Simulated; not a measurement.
# Hf2B2Hg2, BLYP with spin-orbit coupling: a self-consistent calculation at fixed positions

Program: an electronic-structure code (development build), plane waves with its own PAW datasets. The cell is a known structure type with other elements put in, at an estimated volume. It was generated, and needn't be a real material.

## Input

Lengths are in Å, energies in eV and positions fractional. Keys for the starting density, mixing and convergence are left out.

```yaml
crystal:
  lattice:
    - [3.336968, 0.0, 0.0]
    - [0.0, 3.336968, 0.0]
    - [0.0, 0.0, 8.847056]
  atoms:
    - { symbol: Hf, position: [0.0, 0.5, 0.217] }
    - { symbol: Hf, position: [0.5, 0.0, 0.783] }
    - { symbol: B, position: [0.0, 0.0, 0.0] }
    - { symbol: B, position: [0.5, 0.5, 0.0] }
    - { symbol: Hg, position: [0.0, 0.5, 0.645] }
    - { symbol: Hg, position: [0.5, 0.0, 0.355] }
kpoints:
  mp_grid: { grid: [5, 5, 2], shift: [0.5, 0.5, 0.5] }
magnetization:
  noncollinear: true
  spin_orbit: true
scf:
  occupations: { method: fermi_dirac, width: 0.0349 }
hamiltonian:
  pseudopotentials: { kind: paw_fr }
  xc: blyp
basis:
  ecutwfc: 420
```

## Result

- Free energy: -59600.1422 eV per cell, -9933.3570 eV per atom (its zero depends on the PAW datasets)
- Energy extrapolated to zero smearing: -59600.1305 eV per cell
- Valence electrons: 98
- k-points at the start of the run: 6
- Spin: spinor wavefunctions, with every site's spin moment under 0.01 μB

Electrons near each atom are the smooth valence density's integral over a sphere (radii in Å: Hf 1.40, B 1.15, Hg 1.40). The spheres may overlap, only waves up to 11 Å⁻¹ are summed, and the values aren't ionic charges.

| Atom | Electrons |
|---|---|
| Hf 1 | 24.27 |
| Hf 2 | 24.27 |
| B 3 | 2.57 |
| B 4 | 2.57 |
| Hg 5 | 18.98 |
| Hg 6 | 18.98 |

Long-wave Fourier components of the smooth valence density, as its integral over the cell times exp(-iG·r), in electrons:

| h k l | d, Å | Re | Im |
|---|---|---|---|
| 0 0 1 | 8.847 | -7.37 | 0.00 |
| 0 0 2 | 4.423 | -42.4 | 0.00 |
| 0 1 1 | 3.122 | 0.00 | 14.5 |
| 0 1 -1 | 3.122 | 0.00 | -14.5 |
| 1 0 1 | 3.122 | 0.00 | -14.5 |
| 1 0 -1 | 3.122 | 0.00 | 14.5 |
| 0 0 3 | 2.949 | 4.98 | 0.00 |
| 0 1 2 | 2.664 | 0.00 | 34.5 |
| 0 1 -2 | 2.664 | 0.00 | -34.5 |
| 1 0 2 | 2.664 | 0.00 | -34.5 |
| 1 0 -2 | 2.664 | 0.00 | 34.5 |
| 1 1 0 | 2.360 | -46.4 | 0.00 |
| 1 -1 0 | 2.360 | -46.4 | 0.00 |
| 1 1 1 | 2.280 | 7.13 | 0.00 |

This state isn't known to be the ground state.
